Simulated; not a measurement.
# F6Ti2, a composed functional: a self-consistent calculation at fixed positions

Program: an electronic-structure code (development build), plane waves with its own PAW datasets. The cell is a known structure type with other elements put in, at an estimated volume. It was generated, and needn't be a real material.

## Input

Lengths are in Å, energies in eV and positions fractional. Keys for the starting density, mixing and convergence are left out.

```yaml
crystal:
  lattice:
    - [2.35911067, -4.55897934, 0.0]
    - [2.35911067, -1.66910966, -4.24244992]
    - [5.58466133, 0.0, 0.0]
  atoms:
    - { symbol: F, position: [0.38, 0.75, 0.75] }
    - { symbol: F, position: [0.12, 0.38, 0.75] }
    - { symbol: F, position: [0.75, 0.12, 0.75] }
    - { symbol: F, position: [0.62, 0.25, 0.25] }
    - { symbol: F, position: [0.88, 0.62, 0.25] }
    - { symbol: F, position: [0.25, 0.88, 0.25] }
    - { symbol: Ti, position: [0.0, 0.0, 0.0] }
    - { symbol: Ti, position: [0.5, 0.5, 0.5] }
kpoints:
  mp_grid: { grid: [3, 3, 2], shift: [0, 0, 0] }
magnetization:
  spin_polarized: false
scf:
  occupations: { method: fermi_dirac }
hamiltonian:
  pseudopotentials: { kind: paw }
  xc: { exchange: pbesol, correlation: pbesol, exx: { coeff: 0.099 } }
basis:
  ecutwfc: 420
```

## Result

The hybrid ran on the mesh above. Its free energy and density were then corrected to a 4×4×4 mesh, by adding the change that a PBEsol run showed between the two meshes.

- Free energy: -9770.2620 eV per cell, -1221.2828 eV per atom (its zero depends on the PAW datasets)
- Valence electrons: 66
- k-points at the start of the run: 8
- Spin: not polarised

Electrons near each atom are the smooth valence density's integral over a sphere (radii in Å: F 0.96, Ti 1.40). The spheres may overlap, only waves up to 11 Å⁻¹ are summed, and the values aren't ionic charges.

| Atom | Electrons |
|---|---|
| F 1 | 6.73 |
| F 2 | 6.73 |
| F 3 | 6.73 |
| F 4 | 6.73 |
| F 5 | 6.73 |
| F 6 | 6.73 |
| Ti 7 | 11.25 |
| Ti 8 | 11.25 |

Long-wave Fourier components of the smooth valence density, as its integral over the cell times exp(-iG·r), in electrons:

| h k l | d, Å | Re | Im |
|---|---|---|---|
| 1 0 1 | 3.768 | 20.9 | 0.00 |
| 1 1 0 | 3.768 | 20.9 | 0.00 |
| 0 1 1 | 3.768 | 20.9 | 0.00 |
| 0 1 -1 | 2.774 | 9.55 | 0.00 |
| 1 1 2 | 2.774 | 9.54 | 0.00 |
| 1 0 -1 | 2.774 | 9.55 | 0.00 |
| 1 2 1 | 2.567 | -1.56 | 0.00 |
| 1 -1 0 | 2.567 | -1.56 | 0.00 |
| 2 1 1 | 2.567 | -1.56 | 0.00 |
| 0 0 2 | 2.367 | -16.4 | 0.00 |
| 1 2 0 | 2.256 | 22.1 | 0.00 |
| 2 1 2 | 2.256 | 22.0 | 0.00 |
| 1 2 2 | 2.256 | -22.0 | 0.00 |
| 1 -1 1 | 2.256 | -22.0 | 0.00 |

This state isn't known to be the ground state.
